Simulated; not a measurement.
# Pd4As8, a composed functional: a self-consistent calculation at fixed positions

Program: an electronic-structure code (development build), plane waves with its own PAW datasets. The cell is a slab in vacuum. It was generated, and needn't be a real material.

## Input

Lengths are in Å, energies in eV and positions fractional. Keys for the starting density, mixing and convergence are left out.

```yaml
crystal:
  lattice:
    - [5.938586, 0.0, 0.0]
    - [-0.022119, -5.96815, 0.0]
    - [0.0, 0.0, 14.242508]
  atoms:
    - { symbol: Pd, position: [0.968783, 0.969797, 0.090506] }
    - { symbol: Pd, position: [0.979765, 0.474386, 0.282755] }
    - { symbol: Pd, position: [0.486645, 0.484617, 0.104388] }
    - { symbol: Pd, position: [0.48672, 0.944225, 0.293547] }
    - { symbol: As, position: [0.38627, 0.357865, 0.248912] }
    - { symbol: As, position: [0.642256, 0.147195, 0.051516] }
    - { symbol: As, position: [0.104021, 0.85873, 0.33555] }
    - { symbol: As, position: [0.91312, 0.575966, 0.156342] }
    - { symbol: As, position: [0.597919, 0.62339, 0.371525] }
    - { symbol: As, position: [0.36194, 0.859381, 0.139179] }
    - { symbol: As, position: [0.866117, 0.117818, 0.257334] }
    - { symbol: As, position: [0.126563, 0.399644, 0.069193] }
kpoints:
  mp_grid: { grid: [3, 3, 1], shift: [0.0, 0.5, 0.0] }
magnetization:
  spin_polarized: false
scf:
  occupations: { method: fermi_dirac }
  lower_state_search: "off"
hamiltonian:
  pseudopotentials: { kind: paw }
  xc: { exchange: r2scan, correlation: pbe }
basis:
  ecutwfc: 500
```

## Result

- Free energy: -66847.8251 eV per cell, -5570.6521 eV per atom (its zero depends on the PAW datasets)
- Energy extrapolated to zero smearing: -66847.7450 eV per cell
- Valence electrons: 192
- k-points at the start of the run: 5
- Spin: not polarised

Electrons near each atom are the smooth valence density's integral over a sphere (radii in Å: Pd 1.40, As 1.40). The spheres may overlap, only waves up to 11 Å⁻¹ are summed, and the values aren't ionic charges.

| Atom | Electrons |
|---|---|
| Pd 1 | 17.46 |
| Pd 2 | 18.13 |
| Pd 3 | 17.80 |
| Pd 4 | 17.62 |
| As 5 | 14.18 |
| As 6 | 14.20 |
| As 7 | 14.14 |
| As 8 | 15.43 |
| As 9 | 13.97 |
| As 10 | 14.20 |
| As 11 | 14.35 |
| As 12 | 14.57 |

Long-wave Fourier components of the smooth valence density, as the integral over the cell of the density times exp(-iG·r), in electrons:

| h k l | d, Å | Re | Im |
|---|---|---|---|
| 0 0 1 | 14.242 | 47.0 | -141 |
| 0 0 2 | 7.121 | -40.5 | -33.9 |
| 0 1 0 | 5.968 | -6.63 | 2.62 |
| 1 0 0 | 5.939 | 1.92 | 0.91 |
| 0 1 1 | 5.504 | 4.28 | -12.4 |
| 0 1 -1 | 5.504 | -7.63 | -23.5 |
| 1 0 1 | 5.481 | 3.22 | -4.59 |
| 1 0 -1 | 5.481 | 5.91 | 1.38 |
| 0 0 3 | 4.747 | 22.2 | -21.0 |
| 0 1 2 | 4.574 | -12.4 | 2.03 |
| 0 1 -2 | 4.574 | 15.3 | -11.8 |
| 1 0 2 | 4.561 | -9.25 | -1.59 |
| 1 0 -2 | 4.561 | -0.38 | 8.74 |
| 1 -1 0 | 4.217 | -7.56 | 5.36 |

This state isn't known to be the ground state.
